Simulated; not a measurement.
# TeI, PBE with spin-orbit coupling: a self-consistent calculation at fixed positions

Program: an electronic-structure code (development build), plane waves with its own PAW datasets. The cell is a crystal's, with a point defect. It was generated, and needn't be a real material.

## Input

Lengths are in Å, energies in eV and positions fractional. Keys for the starting density, mixing and convergence are left out.

```yaml
crystal:
  lattice:
    - [4.22659, 0.038613, -0.05011]
    - [-2.079855, 3.83455, 0.069807]
    - [-0.078809, 0.08127, 6.662431]
  atoms:
    - { symbol: Te, position: [0.692208, 0.346293, 0.415995] }
    - { symbol: I, position: [0.273612, 0.654764, 0.695103] }
kpoints:
  mp_grid: { grid: [5, 5, 3], shift: [0.5, 0.0, 0.5] }
magnetization:
  noncollinear: true
  spin_orbit: true
scf:
  occupations: { method: methfessel_paxton, width: 0.0321 }
hamiltonian:
  pseudopotentials: { kind: paw_fr }
  xc: pbe
basis:
  ecutwfc: 420
```

## Result

- Free energy: -14497.2918 eV per cell, -7248.6459 eV per atom (its zero depends on the PAW datasets)
- Energy extrapolated to zero smearing: -14497.2918 eV per cell
- Valence electrons: 33
- k-points at the start of the run: 38
- Spin: spinor wavefunctions, with every site's spin moment under 0.01 μB

Electrons near each atom are the smooth valence density's integral over a sphere (radii in Å: Te 1.40, I 1.40). The spheres may overlap, only waves up to 11 Å⁻¹ are summed, and the values aren't ionic charges.

| Atom | Electrons |
|---|---|
| Te 1 | 13.90 |
| I 2 | 15.00 |

Long-wave Fourier components of the smooth valence density, as its integral over the cell times exp(-iG·r), in electrons:

| h k l | d, Å | Re | Im |
|---|---|---|---|
| 0 0 1 | 6.660 | -17.2 | 7.04 |
| 0 1 0 | 3.853 | -13.2 | 0.75 |
| 1 0 0 | 3.734 | -5.56 | -1.41 |
| 1 -1 0 | 3.677 | -14.7 | -0.97 |
| 0 1 1 | 3.370 | -5.67 | 1.28 |
| 0 0 2 | 3.330 | -3.42 | 1.86 |
| 0 1 -1 | 3.300 | 19.6 | 6.99 |
| 1 0 -1 | 3.270 | -11.2 | -4.74 |
| 1 -1 -1 | 3.264 | 18.4 | 9.18 |
| 1 0 1 | 3.244 | 18.5 | -4.24 |
| 1 -1 1 | 3.175 | -3.31 | 0.01 |
| 0 1 2 | 2.550 | 11.8 | -9.66 |
| 1 -1 -2 | 2.509 | -6.67 | -7.75 |
| 1 0 -2 | 2.497 | 11.2 | 11.6 |

This state isn't known to be the ground state.
